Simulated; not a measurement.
# LaGe2Co2, PBE: a self-consistent calculation at fixed positions

Program: an electronic-structure code (development build), plane waves with its own PAW datasets. The cell is a known structure type with other elements put in, at an estimated volume. It was generated, and needn't be a real material.

## Input

Lengths are in Å, energies in eV and positions fractional. Keys for the starting density, mixing and convergence are left out.

```yaml
crystal:
  lattice:
    - [0.0, 4.074678, 0.0]
    - [4.074678, 0.0, 0.0]
    - [2.037339, 2.037339, -5.111095]
  atoms:
    - { symbol: La, position: [0.0, 0.0, 0.0] }
    - { symbol: Ge, position: [0.38, 0.38, 0.24] }
    - { symbol: Ge, position: [0.62, 0.62, 0.76] }
    - { symbol: Co, position: [0.75, 0.25, 0.5] }
    - { symbol: Co, position: [0.25, 0.75, 0.5] }
kpoints:
  mp_grid: { grid: [5, 5, 4], shift: [0.0, 0.0, 0.0] }
magnetization:
  spin_polarized: false
scf:
  occupations: { method: fermi_dirac }
  lower_state_search: "off"
hamiltonian:
  pseudopotentials: { kind: paw }
  xc: pbe
basis:
  ecutwfc: 420
```

## Result

- Free energy: -25095.0015 eV per cell, -5019.0003 eV per atom (its zero depends on the PAW datasets)
- Energy extrapolated to zero smearing: -25094.9300 eV per cell
- Valence electrons: 73
- k-points at the start of the run: 33
- Spin: not polarised

Electrons near each atom are the smooth valence density's integral over a sphere (radii in Å: La 1.40, Ge 1.40, Co 1.39). The spheres may overlap, only waves up to 11 Å⁻¹ are summed, and the values aren't ionic charges.

| Atom | Electrons |
|---|---|
| La 1 | 8.41 |
| Ge 2 | 13.31 |
| Ge 3 | 13.31 |
| Co 4 | 16.73 |
| Co 5 | 16.73 |

Long-wave Fourier components of the smooth valence density, as its integral over the cell times exp(-iG·r), in electrons:

| h k l | d, Å | Re | Im |
|---|---|---|---|
| 0 0 1 | 5.111 | -21.4 | 0.00 |
| 0 1 0 | 3.785 | -10.2 | 0.00 |
| 0 1 1 | 3.785 | -10.2 | 0.00 |
| 1 0 0 | 3.785 | -10.2 | 0.00 |
| 1 0 1 | 3.785 | -10.2 | 0.00 |
| 1 1 1 | 2.881 | -2.13 | 0.00 |
| 1 -1 0 | 2.881 | -2.13 | 0.00 |
| 0 1 2 | 2.614 | 14.4 | 0.00 |
| 0 1 -1 | 2.614 | 14.4 | 0.00 |
| 1 0 2 | 2.614 | 14.4 | 0.00 |
| 1 0 -1 | 2.614 | 14.4 | 0.00 |
| 0 0 2 | 2.555 | 8.31 | 0.00 |
| 1 1 0 | 2.510 | 26.5 | 0.00 |
| 1 1 2 | 2.510 | 26.5 | 0.00 |

This state isn't known to be the ground state.
